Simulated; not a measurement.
# Ir2Ni2, a composed functional: a self-consistent calculation at fixed positions

Program: an electronic-structure code (development build), plane waves with its own PAW datasets. The cell is a known structure type with other elements put in, at an estimated volume. It was generated, and needn't be a real material.

## Input

Lengths are in Å, energies in eV and positions fractional. Keys for the starting density, mixing and convergence are left out.

```yaml
crystal:
  lattice:
    - [2.76543686, 3.22626275, 0.0]
    - [2.76543686, -3.22626275, 0.0]
    - [0.0, 0.0, -2.67040574]
  atoms:
    - { symbol: Ir, position: [0.22, 0.78, 0.5], spin: 1.0 }
    - { symbol: Ir, position: [0.78, 0.22, 0.5], spin: 1.0 }
    - { symbol: Ni, position: [0.28, 0.28, 0.0], spin: 2.0 }
    - { symbol: Ni, position: [0.72, 0.72, 0.0], spin: 2.0 }
kpoints:
  mp_grid: { grid: [4, 4, 7], shift: [0, 0, 0] }
magnetization:
  spin_polarized: true
scf:
  occupations: { method: fermi_dirac, width: 0.0553 }
hamiltonian:
  pseudopotentials: { kind: paw }
  xc: { preset: r2scan0, exx: 0.164 }
basis:
  ecutwfc: 500
```

## Result

- Free energy: -35578.3383 eV per cell, -8894.5846 eV per atom (its zero depends on the PAW datasets)
- Energy extrapolated to zero smearing: -35578.3369 eV per cell
- Valence electrons: 70
- k-points at the start of the run: 28
- Spin: collinear
- Total spin moment of the cell: about 4.1 μB

Electrons near each atom are the smooth valence density's integral over a sphere (radii in Å: Ir 1.40, Ni 1.38). The spheres may overlap, only waves up to 11 Å⁻¹ are summed, and the values aren't ionic charges. The spin moments are the program's own, from other spheres that don't overlap.

| Atom | Electrons | Spin moment, μB |
|---|---|---|
| Ir 1 | 16.39 | 0.73 |
| Ir 2 | 16.35 | 1.02 |
| Ni 3 | 18.25 | 1.26 |
| Ni 4 | 18.24 | 1.27 |

Long-wave Fourier components of the smooth valence density, as its integral over the cell times exp(-iG·r), in electrons:

| h k l | d, Å | Re | Im |
|---|---|---|---|
| 1 0 0 | 4.199 | -0.99 | -0.03 |
| 0 1 0 | 4.199 | -0.99 | 0.02 |
| 1 -1 0 | 3.226 | 8.29 | 0.00 |
| 1 1 0 | 2.765 | -5.96 | 0.00 |
| 0 0 1 | 2.670 | 8.02 | 0.00 |
| 1 0 1 | 2.253 | -6.89 | 0.02 |
| 1 0 -1 | 2.253 | -6.89 | 0.02 |
| 0 1 1 | 2.253 | -6.89 | -0.02 |
| 0 1 -1 | 2.253 | -6.89 | -0.03 |
| 2 0 0 | 2.100 | -31.7 | 0.00 |
| 0 2 0 | 2.100 | -31.7 | 0.00 |
| 1 -1 1 | 2.057 | 32.4 | 0.01 |
| 1 -1 -1 | 2.057 | 32.4 | 0.01 |
| 2 -1 0 | 2.005 | -10.0 | -0.01 |

This state isn't known to be the ground state.
